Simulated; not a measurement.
# In4O8Cd2, a composed functional: a self-consistent calculation at fixed positions

Program: an electronic-structure code (development build), plane waves with its own PAW datasets. The cell is disordered. It was generated, and needn't be a real material.

## Input

Lengths are in Å, energies in eV and positions fractional. Keys for the starting density, mixing and convergence are left out.

```yaml
crystal:
  lattice:
    - [5.945935, -0.640973, 0.083539]
    - [0.797631, 4.822114, 1.346316]
    - [-0.790998, -3.758471, 5.786299]
  atoms:
    - { symbol: In, position: [0.436818, 0.588023, 0.508126] }
    - { symbol: In, position: [0.860204, 0.783328, 0.367411] }
    - { symbol: In, position: [0.917813, 0.204766, 0.140135] }
    - { symbol: In, position: [0.296632, 0.93689, 0.274988] }
    - { symbol: O, position: [0.364694, 0.107138, 0.009172] }
    - { symbol: O, position: [0.133198, 0.797496, 0.93789] }
    - { symbol: O, position: [0.015532, 0.439565, 0.548991] }
    - { symbol: O, position: [0.628449, 0.172665, 0.897869] }
    - { symbol: O, position: [0.85688, 0.338599, 0.743955] }
    - { symbol: O, position: [0.728705, 0.850928, 0.699102] }
    - { symbol: O, position: [0.746106, 0.260708, 0.457487] }
    - { symbol: O, position: [0.991028, 0.013817, 0.788228] }
    - { symbol: Cd, position: [0.578781, 0.663534, 0.938825] }
    - { symbol: Cd, position: [0.301078, 0.205532, 0.701539] }
kpoints:
  mp_grid: { grid: [3, 4, 3], shift: [0.0, 0.0, 0.0] }
magnetization:
  spin_polarized: false
scf:
  occupations: { method: cold, width: 0.0353 }
  lower_state_search: "off"
hamiltonian:
  pseudopotentials: { kind: paw }
  xc:
    exchange: { pbe: { weight: 1.0, kappa: 1.264, mu: 0.1054 } }
    correlation: { pbe: { weight: 1.0, beta: 0.067 } }
basis:
  ecutwfc: 420
```

## Result

- Free energy: -42768.4727 eV per cell, -3054.8909 eV per atom (its zero depends on the PAW datasets)
- Energy extrapolated to zero smearing: -42768.4721 eV per cell
- Valence electrons: 140
- k-points at the start of the run: 19
- Spin: not polarised

Electrons near each atom are the smooth valence density's integral over a sphere (radii in Å: In 1.40, O 0.95, Cd 1.40). The spheres may overlap, only waves up to 11 Å⁻¹ are summed, and the values aren't ionic charges.

| Atom | Electrons |
|---|---|
| In 1 | 11.43 |
| In 2 | 11.40 |
| In 3 | 11.37 |
| In 4 | 11.51 |
| O 5 | 5.39 |
| O 6 | 5.36 |
| O 7 | 5.34 |
| O 8 | 5.39 |
| O 9 | 5.29 |
| O 10 | 5.41 |
| O 11 | 5.40 |
| O 12 | 5.34 |
| Cd 13 | 18.66 |
| Cd 14 | 18.71 |

Long-wave Fourier components of the smooth valence density, as its integral over the cell times exp(-iG·r), in electrons:

| h k l | d, Å | Re | Im |
|---|---|---|---|
| 0 0 1 | 6.597 | 1.78 | 18.2 |
| 1 0 0 | 5.969 | -8.12 | 1.49 |
| 0 1 0 | 4.812 | 10.0 | -3.11 |
| 0 1 -1 | 4.630 | -3.04 | 9.24 |
| 1 0 -1 | 4.486 | -11.1 | 15.0 |
| 1 0 1 | 4.368 | -4.21 | -6.19 |
| 1 1 0 | 3.835 | -0.42 | -22.3 |
| 1 1 -1 | 3.777 | 10.8 | -1.37 |
| 1 -1 0 | 3.663 | 17.5 | -0.17 |
| 1 -1 1 | 3.550 | -0.83 | 16.6 |
| 0 1 1 | 3.417 | 21.4 | -1.76 |
| 0 0 2 | 3.299 | 1.18 | 9.38 |
| 0 1 -2 | 3.226 | 3.02 | 16.1 |
| 1 1 1 | 2.990 | 2.85 | -24.1 |

This state isn't known to be the ground state.
